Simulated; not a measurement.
# H2Cu4O6, a composed functional: a self-consistent calculation at fixed positions

Program: an electronic-structure code (development build), plane waves with its own PAW datasets. The cell is a known structure type with other elements put in, then strained and with its atoms displaced. It was generated, and needn't be a real material.

## Input

Lengths are in Å, energies in eV and positions fractional. Keys for the starting density, mixing and convergence are left out.

```yaml
crystal:
  lattice:
    - [3.735176, 0.008054, 0.002607]
    - [0.018826, 8.706495, 0.024045]
    - [0.002079, 0.008204, 2.990962]
  atoms:
    - { symbol: H, position: [0.24894, 0.239703, 0.380465] }
    - { symbol: H, position: [0.732628, 0.764105, 0.646088] }
    - { symbol: Cu, position: [0.793088, 0.076554, 0.749649] }
    - { symbol: Cu, position: [0.767355, 0.396803, 0.901864] }
    - { symbol: Cu, position: [0.268368, 0.923729, 0.165788] }
    - { symbol: Cu, position: [0.246586, 0.578834, 0.140894] }
    - { symbol: O, position: [0.706588, 0.238183, 0.4319] }
    - { symbol: O, position: [0.192203, 0.745816, 0.486083] }
    - { symbol: O, position: [0.290505, 0.079052, 0.887735] }
    - { symbol: O, position: [0.2966, 0.415667, 0.884546] }
    - { symbol: O, position: [0.729577, 0.882369, 0.065214] }
    - { symbol: O, position: [0.708251, 0.570286, 0.097233] }
kpoints:
  mp_grid: { grid: [5, 2, 6], shift: [0.5, 0.5, 0.5] }
magnetization:
  spin_polarized: false
scf:
  occupations: { method: fermi_dirac }
  lower_state_search: "off"
hamiltonian:
  pseudopotentials: { kind: paw }
  xc: { exchange: r2scan, correlation: pbesol }
basis:
  ecutwfc: 500
```

## Result

- Free energy: -29979.0865 eV per cell, -2498.2572 eV per atom (its zero depends on the PAW datasets)
- Energy extrapolated to zero smearing: -29979.0303 eV per cell
- Valence electrons: 114
- k-points at the start of the run: 30
- Spin: not polarised

Electrons near each atom are the smooth valence density's integral over a sphere (radii in Å: H 0.66, Cu 1.40, O 0.95). The spheres may overlap, only waves up to 11 Å⁻¹ are summed, and the values aren't ionic charges.

| Atom | Electrons |
|---|---|
| H 1 | 0.35 |
| H 2 | 0.35 |
| Cu 3 | 19.80 |
| Cu 4 | 20.32 |
| Cu 5 | 20.59 |
| Cu 6 | 20.65 |
| O 7 | 5.72 |
| O 8 | 5.70 |
| O 9 | 5.91 |
| O 10 | 5.91 |
| O 11 | 5.71 |
| O 12 | 5.91 |

Long-wave Fourier components of the smooth valence density, as its integral over the cell times exp(-iG·r), in electrons:

| h k l | d, Å | Re | Im |
|---|---|---|---|
| 0 1 0 | 8.706 | 1.30 | -1.65 |
| 0 2 0 | 4.353 | 29.6 | 2.33 |
| 1 0 0 | 3.735 | 0.15 | -0.23 |
| 1 1 0 | 3.438 | 29.5 | 0.34 |
| 1 -1 0 | 3.427 | -27.2 | 0.82 |
| 0 0 1 | 2.991 | 33.3 | -1.44 |
| 0 3 0 | 2.902 | 3.61 | -0.28 |
| 1 2 0 | 2.841 | -3.76 | -8.46 |
| 0 1 1 | 2.833 | 13.9 | 6.84 |
| 1 -2 0 | 2.829 | 2.76 | -2.51 |
| 0 1 -1 | 2.824 | -36.0 | -4.44 |
| 0 2 1 | 2.471 | 27.8 | 11.1 |
| 0 2 -1 | 2.459 | 20.5 | 10.1 |
| 1 0 1 | 2.336 | -33.9 | 1.94 |

This state isn't known to be the ground state.
